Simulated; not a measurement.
# SbCd2P2O8, a composed functional: a self-consistent calculation at fixed positions

Program: an electronic-structure code (development build), plane waves with its own PAW datasets. The cell is a known structure type with other elements put in, then strained and with its atoms displaced. It was generated, and needn't be a real material.

## Input

Lengths are in Å, energies in eV and positions fractional. Keys for the starting density, mixing and convergence are left out.

```yaml
crystal:
  lattice:
    - [4.770449, 0.006037, 0.105074]
    - [1.910975, 5.250199, -0.0551]
    - [0.571613, 1.66651, 6.56952]
  atoms:
    - { symbol: Sb, position: [0.997809, 0.000876, 0.000242] }
    - { symbol: Cd, position: [0.297261, 0.273781, 0.310017] }
    - { symbol: Cd, position: [0.707067, 0.716444, 0.692653] }
    - { symbol: P, position: [0.37303, 0.330763, 0.776959] }
    - { symbol: P, position: [0.625871, 0.681174, 0.214523] }
    - { symbol: O, position: [0.800964, 0.389218, 0.324617] }
    - { symbol: O, position: [0.210907, 0.612405, 0.669229] }
    - { symbol: O, position: [0.31119, 0.696414, 0.162065] }
    - { symbol: O, position: [0.691356, 0.298983, 0.838882] }
    - { symbol: O, position: [0.227067, 0.227102, 0.986925] }
    - { symbol: O, position: [0.770077, 0.774895, 0.01226] }
    - { symbol: O, position: [0.381904, 0.13501, 0.657268] }
    - { symbol: O, position: [0.620633, 0.863784, 0.349585] }
kpoints:
  mp_grid: { grid: [4, 4, 3], shift: [0.0, 0.5, 0.5] }
magnetization:
  spin_polarized: false
scf:
  occupations: { method: fermi_dirac }
  lower_state_search: "off"
hamiltonian:
  pseudopotentials: { kind: paw }
  xc:
    exchange: { pbe: { weight: 1.0, kappa: 0.664, mu: 0.1892 } }
    correlation: pbesol
basis:
  ecutwfc: 420
```

## Result

- Free energy: -28966.3870 eV per cell, -2228.1836 eV per atom (its zero depends on the PAW datasets)
- Energy extrapolated to zero smearing: -28966.3301 eV per cell
- Valence electrons: 113
- k-points at the start of the run: 24
- Spin: not polarised

Electrons near each atom are the smooth valence density's integral over a sphere (radii in Å: Sb 1.40, Cd 1.40, P 1.39, O 0.95). The spheres may overlap, only waves up to 11 Å⁻¹ are summed, and the values aren't ionic charges.

| Atom | Electrons |
|---|---|
| Sb 1 | 13.94 |
| Cd 2 | 18.62 |
| Cd 3 | 18.61 |
| P 4 | 9.76 |
| P 5 | 9.69 |
| O 6 | 5.80 |
| O 7 | 5.86 |
| O 8 | 5.96 |
| O 9 | 5.97 |
| O 10 | 5.99 |
| O 11 | 6.05 |
| O 12 | 5.92 |
| O 13 | 5.89 |

Long-wave Fourier components of the smooth valence density, as its integral over the cell times exp(-iG·r), in electrons:

| h k l | d, Å | Re | Im |
|---|---|---|---|
| 0 0 1 | 6.585 | 6.96 | 0.15 |
| 0 1 0 | 5.110 | 0.05 | -0.17 |
| 0 1 1 | 4.574 | -2.48 | -0.75 |
| 1 0 0 | 4.481 | -8.99 | 0.25 |
| 1 1 0 | 4.104 | -24.6 | -0.45 |
| 1 1 1 | 3.852 | 18.7 | 0.37 |
| 1 0 1 | 3.743 | -1.76 | 0.42 |
| 1 0 -1 | 3.667 | 31.5 | 0.59 |
| 0 1 -1 | 3.653 | 25.9 | 0.72 |
| 0 0 2 | 3.292 | -18.6 | 0.15 |
| 1 1 -1 | 3.203 | 17.6 | -0.36 |
| 0 1 2 | 3.110 | 45.2 | 0.98 |
| 1 -1 0 | 2.926 | 32.6 | -0.38 |
| 1 1 2 | 2.869 | 14.1 | -0.23 |

This state isn't known to be the ground state.
